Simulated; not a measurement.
# Na6Cl4P2, a composed functional: a self-consistent calculation at fixed positions

Program: an electronic-structure code (development build), plane waves with its own PAW datasets. The cell is a known structure type with other elements put in, then strained and with its atoms displaced. It was generated, and needn't be a real material.

## Input

Lengths are in Å, energies in eV and positions fractional. Keys for the starting density, mixing and convergence are left out.

```yaml
crystal:
  lattice:
    - [3.890751, 0.014119, 0.00477]
    - [0.036959, 10.029846, -0.064516]
    - [0.009522, -0.058242, 7.645536]
  atoms:
    - { symbol: Na, position: [0.535019, 0.005239, 0.555832] }
    - { symbol: Na, position: [0.008733, 0.271273, 0.319144] }
    - { symbol: Na, position: [0.945515, 0.725084, 0.287107] }
    - { symbol: Na, position: [0.482057, 0.995794, 0.091921] }
    - { symbol: Na, position: [0.009901, 0.717344, 0.83358] }
    - { symbol: Na, position: [0.001379, 0.276802, 0.801529] }
    - { symbol: Cl, position: [0.499049, 0.704429, 0.573902] }
    - { symbol: Cl, position: [0.489656, 0.300226, 0.067041] }
    - { symbol: Cl, position: [0.985011, 0.000282, 0.295747] }
    - { symbol: Cl, position: [0.003011, 0.994625, 0.82158] }
    - { symbol: P, position: [0.507795, 0.723714, 0.110416] }
    - { symbol: P, position: [0.514506, 0.265035, 0.573584] }
kpoints:
  mp_grid: { grid: [5, 2, 3], shift: [0.0, 0.5, 0.0] }
magnetization:
  spin_polarized: false
scf:
  occupations: { method: gaussian, width: 0.0407 }
  lower_state_search: "off"
hamiltonian:
  pseudopotentials: { kind: paw }
  xc: { exchange: pbe, correlation: lda }
basis:
  ecutwfc: 420
```

## Result

- Free energy: -14930.9849 eV per cell, -1244.2487 eV per atom (its zero depends on the PAW datasets)
- Energy extrapolated to zero smearing: -14930.9782 eV per cell
- Valence electrons: 92
- k-points at the start of the run: 15
- Spin: not polarised

Electrons near each atom are the smooth valence density's integral over a sphere (radii in Å: Na 1.40, Cl 1.28, P 1.39). The spheres may overlap, only waves up to 11 Å⁻¹ are summed, and the values aren't ionic charges.

| Atom | Electrons |
|---|---|
| Na 1 | 8.33 |
| Na 2 | 8.34 |
| Na 3 | 8.61 |
| Na 4 | 8.42 |
| Na 5 | 8.28 |
| Na 6 | 8.37 |
| Cl 7 | 6.22 |
| Cl 8 | 6.24 |
| Cl 9 | 6.32 |
| Cl 10 | 6.27 |
| P 11 | 4.23 |
| P 12 | 4.17 |

Long-wave Fourier components of the smooth valence density, as its integral over the cell times exp(-iG·r), in electrons:

| h k l | d, Å | Re | Im |
|---|---|---|---|
| 0 1 0 | 10.029 | 19.7 | 0.09 |
| 0 0 1 | 7.645 | 1.11 | -3.19 |
| 0 1 -1 | 6.122 | -1.30 | 1.82 |
| 0 1 1 | 6.039 | -0.18 | -2.57 |
| 0 2 0 | 5.014 | -18.9 | -0.83 |
| 0 2 -1 | 4.220 | -1.84 | 4.61 |
| 0 2 1 | 4.166 | 0.94 | 3.18 |
| 1 0 0 | 3.891 | 8.65 | 2.72 |
| 0 0 2 | 3.822 | -10.8 | 2.08 |
| 1 1 0 | 3.636 | -8.76 | 0.59 |
| 1 -1 0 | 3.618 | -3.89 | 1.27 |
| 0 1 -2 | 3.589 | 2.05 | 4.57 |
| 0 1 2 | 3.555 | 4.22 | -6.77 |
| 1 0 1 | 3.471 | 4.47 | -1.74 |

This state isn't known to be the ground state.
